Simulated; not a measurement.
# Al2O2Cl2, PBE: a self-consistent calculation at fixed positions

Program: an electronic-structure code (development build), plane waves with its own PAW datasets. The cell is strained, with displaced atoms. It was generated, and needn't be a real material.

## Input

Lengths are in Å, energies in eV and positions fractional. Keys for the starting density, mixing and convergence are left out.

```yaml
crystal:
  lattice:
    - [3.633107, -0.073168, 0.050629]
    - [-0.072966, 3.62099, 0.037009]
    - [0.107272, 0.07863, 7.981748]
  atoms:
    - { symbol: Al, position: [0.993512, 0.495706, 0.053555] }
    - { symbol: Al, position: [0.528103, 0.008222, 0.933007] }
    - { symbol: O, position: [0.000208, 0.020939, 0.939001] }
    - { symbol: O, position: [0.496191, 0.498982, 0.068524] }
    - { symbol: Cl, position: [0.990797, 0.009474, 0.307101] }
    - { symbol: Cl, position: [0.500448, 0.492176, 0.695112] }
kpoints:
  mp_grid: { grid: [5, 5, 3], shift: [0.0, 0.0, 0.5] }
magnetization:
  spin_polarized: false
scf:
  occupations: { method: fermi_dirac }
  lower_state_search: "off"
hamiltonian:
  pseudopotentials: { kind: paw }
  xc: pbe
basis:
  ecutwfc: 420
```

## Result

- Free energy: -4375.1600 eV per cell, -729.1933 eV per atom (its zero depends on the PAW datasets)
- Energy extrapolated to zero smearing: -4375.1599 eV per cell
- Valence electrons: 32
- k-points at the start of the run: 38
- Spin: not polarised

Electrons near each atom are the smooth valence density's integral over a sphere (radii in Å: Al 1.40, O 0.95, Cl 1.28). The spheres may overlap, only waves up to 11 Å⁻¹ are summed, and the values aren't ionic charges.

| Atom | Electrons |
|---|---|
| Al 1 | 3.12 |
| Al 2 | 3.11 |
| O 3 | 5.88 |
| O 4 | 5.82 |
| Cl 5 | 6.16 |
| Cl 6 | 6.16 |

Long-wave Fourier components of the smooth valence density, as its integral over the cell times exp(-iG·r), in electrons:

| h k l | d, Å | Re | Im |
|---|---|---|---|
| 0 0 1 | 7.978 | 10.2 | -0.12 |
| 0 0 2 | 3.989 | 0.99 | -0.06 |
| 1 0 0 | 3.630 | 0.02 | 0.34 |
| 0 1 0 | 3.618 | -0.02 | -1.26 |
| 1 0 1 | 3.339 | 0.17 | -4.23 |
| 0 1 1 | 3.321 | 0.17 | -3.91 |
| 1 0 -1 | 3.270 | -0.07 | 3.97 |
| 0 1 -1 | 3.270 | -0.22 | 2.77 |
| 1 0 2 | 2.723 | 0.17 | 9.30 |
| 0 1 2 | 2.708 | 0.69 | 9.94 |
| 0 0 3 | 2.659 | 7.99 | -0.28 |
| 0 1 -2 | 2.653 | -0.10 | -10.0 |
| 1 0 -2 | 2.648 | 0.57 | -9.29 |
| 1 -1 0 | 2.616 | 13.5 | 0.84 |

This state isn't known to be the ground state.
